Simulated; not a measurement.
# Ho2In2Ag4, PBE +U: a self-consistent calculation at fixed positions

Program: an electronic-structure code (development build), plane waves with its own PAW datasets. The cell matches entry 1509820 of the Crystallography Open Database, at 1.028 times its volume per atom.

## Input

Lengths are in Å, energies in eV and positions fractional. Keys for the starting density, mixing and convergence are left out.

```yaml
crystal:
  lattice:
    - [0.0, 3.47819034, 3.47819034]
    - [6.95638069, 0.0, 6.95638069]
    - [3.47819034, 3.47819034, 0.0]
  atoms:
    - { symbol: Ho, position: [0.0, 0.0, 0.0], spin: 4.0 }
    - { symbol: Ho, position: [0.0, 0.5, 0.0], spin: -4.0 }
    - { symbol: In, position: [0.5, 0.25, 0.5], spin: 0.0 }
    - { symbol: In, position: [0.5, 0.75, 0.5], spin: 0.0 }
    - { symbol: Ag, position: [0.25, 0.125, 0.25], spin: 0.0 }
    - { symbol: Ag, position: [0.25, 0.625, 0.25], spin: 0.0 }
    - { symbol: Ag, position: [0.75, 0.375, 0.75], spin: 0.0 }
    - { symbol: Ag, position: [0.75, 0.875, 0.75], spin: 0.0 }
kpoints:
  mp_grid: { grid: [5, 3, 5], shift: [0.0, 0.0, 0.0] }
magnetization:
  spin_polarized: true
scf:
  occupations: { method: fermi_dirac }
hamiltonian:
  pseudopotentials: { kind: paw }
  xc: pbe
  hubbard:
    projectors: all-electron-ortho-atomic
    sites: [{ species: Ho, l: f, u_eff: 6.86 }]
basis:
  ecutwfc: 420
```

## Result

- Free energy: -64198.0220 eV per cell, -8024.7528 eV per atom (its zero depends on the PAW datasets)
- Energy extrapolated to zero smearing: -64197.9773 eV per cell
- Valence electrons: 144
- k-points at the start of the run: 24
- Spin: collinear
- Total spin moment of the cell: about 0.0 μB

Electrons near each atom are the smooth valence density's integral over a sphere (radii in Å: Ho 1.40, In 1.40, Ag 1.40). The spheres may overlap, only waves up to 11 Å⁻¹ are summed, and the values aren't ionic charges. The spin moments are the program's own, from other spheres that don't overlap.

| Atom | Electrons | Spin moment, μB |
|---|---|---|
| Ho 1 | 18.77 | 4.07 |
| Ho 2 | 18.77 | -4.07 |
| In 3 | 11.47 | 0.00 |
| In 4 | 11.47 | 0.00 |
| Ag 5 | 18.12 | 0.00 |
| Ag 6 | 18.12 | 0.00 |
| Ag 7 | 18.12 | 0.00 |
| Ag 8 | 18.12 | 0.00 |

Long-wave Fourier components of the smooth valence density, as its integral over the cell times exp(-iG·r), in electrons:

| h k l | d, Å | Re | Im |
|---|---|---|---|
| 0 2 0 | 4.016 | 12.9 | 0.00 |
| 0 0 1 | 4.016 | 12.9 | 0.00 |
| 1 2 1 | 4.016 | 12.9 | 0.00 |
| 1 0 0 | 4.016 | 12.9 | 0.00 |
| 0 2 1 | 3.478 | -9.28 | 0.00 |
| 1 0 1 | 3.478 | -9.28 | 0.00 |
| 1 2 0 | 3.478 | -9.28 | 0.00 |
| 0 2 -1 | 2.459 | 77.6 | 0.00 |
| 1 4 1 | 2.459 | 77.6 | 0.00 |
| 1 -2 0 | 2.459 | 77.6 | 0.00 |
| 1 2 2 | 2.459 | 77.6 | 0.00 |
| 1 0 -1 | 2.459 | 77.6 | 0.00 |
| 2 2 1 | 2.459 | 77.6 | 0.00 |
| 1 4 0 | 2.097 | 9.44 | 0.00 |

This state isn't known to be the ground state. An open f shell has many self-consistent states, and a run often ends in a higher one.
